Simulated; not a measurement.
# YbC4H12, a composed functional: a self-consistent calculation at fixed positions

Program: an electronic-structure code (development build), plane waves with its own PAW datasets. The system is an isolated atom, molecule or cluster in a periodic box.

## Input

Lengths are in Å, energies in eV and positions fractional. Keys for the starting density, mixing and convergence are left out.

```yaml
crystal:
  lattice:
    - [13.990183, 0.0, 0.0]
    - [0.0, 13.990183, 0.0]
    - [0.0, 0.0, 13.990183]
  atoms:
    - { symbol: Yb, position: [0.5, 0.5, 0.5] }
    - { symbol: C, position: [0.601046543, 0.601046543, 0.601046543] }
    - { symbol: H, position: [0.585865199, 0.585865199, 0.675941792] }
    - { symbol: H, position: [0.675941792, 0.585865199, 0.585865199] }
    - { symbol: H, position: [0.585865199, 0.675941792, 0.585865199] }
    - { symbol: C, position: [0.601046543, 0.398953457, 0.398953457] }
    - { symbol: H, position: [0.645916261, 0.354083739, 0.444160331] }
    - { symbol: H, position: [0.555839669, 0.354083739, 0.354083739] }
    - { symbol: H, position: [0.645916261, 0.444160331, 0.354083739] }
    - { symbol: C, position: [0.398953457, 0.601046543, 0.398953457] }
    - { symbol: H, position: [0.354083739, 0.645916261, 0.444160331] }
    - { symbol: H, position: [0.444160331, 0.645916261, 0.354083739] }
    - { symbol: H, position: [0.354083739, 0.555839669, 0.354083739] }
    - { symbol: C, position: [0.398953457, 0.398953457, 0.601046543] }
    - { symbol: H, position: [0.414134801, 0.414134801, 0.675941792] }
    - { symbol: H, position: [0.324058208, 0.414134801, 0.585865199] }
    - { symbol: H, position: [0.414134801, 0.324058208, 0.585865199] }
kpoints:
  mp_grid: { grid: [1, 1, 1], shift: [0.0, 0.0, 0.0] }
magnetization:
  spin_polarized: false
scf:
  occupations: { method: fermi_dirac }
  lower_state_search: "off"
hamiltonian:
  pseudopotentials: { kind: paw }
  xc: { exchange: pbe, correlation: pbe }
basis:
  ecutwfc: 420
```

## Result

- Free energy: -14988.3220 eV per cell, -881.6660 eV per atom (its zero depends on the PAW datasets)
- Energy extrapolated to zero smearing: -14988.0944 eV per cell
- Valence electrons: 52
- k-points at the start of the run: 1
- Spin: not polarised

Electrons near each atom are the smooth valence density's integral over a sphere (radii in Å: Yb 1.40, C 1.06, H 0.66). The spheres may overlap, only waves up to 11 Å⁻¹ are summed, and the values aren't ionic charges.

| Atom | Electrons |
|---|---|
| Yb 1 | 22.00 |
| C 2 | 4.35 |
| H 3 | 0.87 |
| H 4 | 0.87 |
| H 5 | 0.87 |
| C 6 | 4.35 |
| H 7 | 0.87 |
| H 8 | 0.87 |
| H 9 | 0.87 |
| C 10 | 4.35 |
| H 11 | 0.87 |
| H 12 | 0.87 |
| H 13 | 0.87 |
| C 14 | 4.35 |
| H 15 | 0.87 |
| H 16 | 0.87 |
| H 17 | 0.87 |

Long-wave Fourier components of the smooth valence density, as its integral over the cell times exp(-iG·r), in electrons:

| h k l | d, Å | Re | Im |
|---|---|---|---|
| 0 0 1 | 13.990 | -44.5 | -0.02 |
| 0 1 0 | 13.990 | -44.5 | 0.00 |
| 1 0 0 | 13.990 | -44.5 | 0.00 |
| 0 1 1 | 9.893 | 38.6 | 0.00 |
| 0 1 -1 | 9.893 | 38.6 | 0.00 |
| 1 0 1 | 9.893 | 38.6 | 0.00 |
| 1 0 -1 | 9.893 | 38.6 | 0.00 |
| 1 1 0 | 9.893 | 38.6 | 0.00 |
| 1 -1 0 | 9.893 | 38.6 | 0.00 |
| 1 1 1 | 8.077 | -34.0 | -5.75 |
| 1 1 -1 | 8.077 | -34.0 | 5.75 |
| 1 -1 1 | 8.077 | -34.0 | 5.82 |
| 1 -1 -1 | 8.077 | -34.0 | -5.82 |
| 0 0 2 | 6.995 | 27.3 | 0.02 |

This state isn't known to be the ground state.
